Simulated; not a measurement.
# Rh4Sm4Ge4, a composed functional: a self-consistent calculation at fixed positions

Program: an electronic-structure code (development build), plane waves with its own PAW datasets. The cell is a known structure type with other elements put in, then strained and with its atoms displaced. It was generated, and needn't be a real material.

## Input

Lengths are in Å, energies in eV and positions fractional. Keys for the starting density, mixing and convergence are left out.

```yaml
crystal:
  lattice:
    - [7.562346, 0.070707, -0.024979]
    - [0.042515, 4.575688, 0.043655]
    - [-0.023943, 0.069593, 7.357166]
  atoms:
    - { symbol: Rh, position: [0.630419, 0.257577, 0.425687] }
    - { symbol: Rh, position: [0.85245, 0.777803, 0.936533] }
    - { symbol: Rh, position: [0.147752, 0.248283, 0.067896] }
    - { symbol: Rh, position: [0.368264, 0.73949, 0.582469] }
    - { symbol: Sm, position: [0.981687, 0.262204, 0.689679] }
    - { symbol: Sm, position: [0.508619, 0.720057, 0.166738] }
    - { symbol: Sm, position: [0.479344, 0.24706, 0.835016] }
    - { symbol: Sm, position: [0.023023, 0.737626, 0.32125] }
    - { symbol: Ge, position: [0.299543, 0.260903, 0.382358] }
    - { symbol: Ge, position: [0.20469, 0.747446, 0.88392] }
    - { symbol: Ge, position: [0.799815, 0.25286, 0.111219] }
    - { symbol: Ge, position: [0.701879, 0.744618, 0.589946] }
kpoints:
  mp_grid: { grid: [3, 4, 3], shift: [0.0, 0.5, 0.5] }
magnetization:
  spin_polarized: false
scf:
  occupations: { method: fermi_dirac }
  lower_state_search: "off"
hamiltonian:
  pseudopotentials: { kind: paw }
  xc: { exchange: slater, correlation: lyp }
basis:
  ecutwfc: 420
```

## Result

- Free energy: -73494.7509 eV per cell, -6124.5626 eV per atom (its zero depends on the PAW datasets)
- Energy extrapolated to zero smearing: -73493.1579 eV per cell
- Valence electrons: 188
- k-points at the start of the run: 18
- Spin: not polarised

Electrons near each atom are the smooth valence density's integral over a sphere (radii in Å: Rh 1.40, Sm 1.40, Ge 1.40). The spheres may overlap, only waves up to 11 Å⁻¹ are summed, and the values aren't ionic charges.

| Atom | Electrons |
|---|---|
| Rh 1 | 16.20 |
| Rh 2 | 16.14 |
| Rh 3 | 16.21 |
| Rh 4 | 16.18 |
| Sm 5 | 13.70 |
| Sm 6 | 13.72 |
| Sm 7 | 13.74 |
| Sm 8 | 13.71 |
| Ge 9 | 13.01 |
| Ge 10 | 13.03 |
| Ge 11 | 13.00 |
| Ge 12 | 12.98 |

Long-wave Fourier components of the smooth valence density, as its integral over the cell times exp(-iG·r), in electrons:

| h k l | d, Å | Re | Im |
|---|---|---|---|
| 1 0 0 | 7.561 | -2.84 | -1.66 |
| 0 0 1 | 7.356 | 3.09 | -0.87 |
| 1 0 -1 | 5.291 | 20.8 | -1.75 |
| 1 0 1 | 5.255 | 22.8 | -1.05 |
| 0 1 0 | 4.574 | -4.46 | -0.40 |
| 1 1 0 | 3.947 | 2.11 | 1.96 |
| 0 1 1 | 3.918 | -8.30 | 0.94 |
| 1 -1 0 | 3.882 | 3.52 | 2.24 |
| 0 1 -1 | 3.852 | 16.0 | -4.84 |
| 2 0 0 | 3.781 | -4.02 | 1.64 |
| 0 0 2 | 3.678 | 15.0 | 0.98 |
| 1 1 1 | 3.497 | -0.27 | 0.43 |
| 1 -1 -1 | 3.461 | 8.85 | 4.54 |
| 1 1 -1 | 3.459 | -4.53 | 0.07 |

This state isn't known to be the ground state.
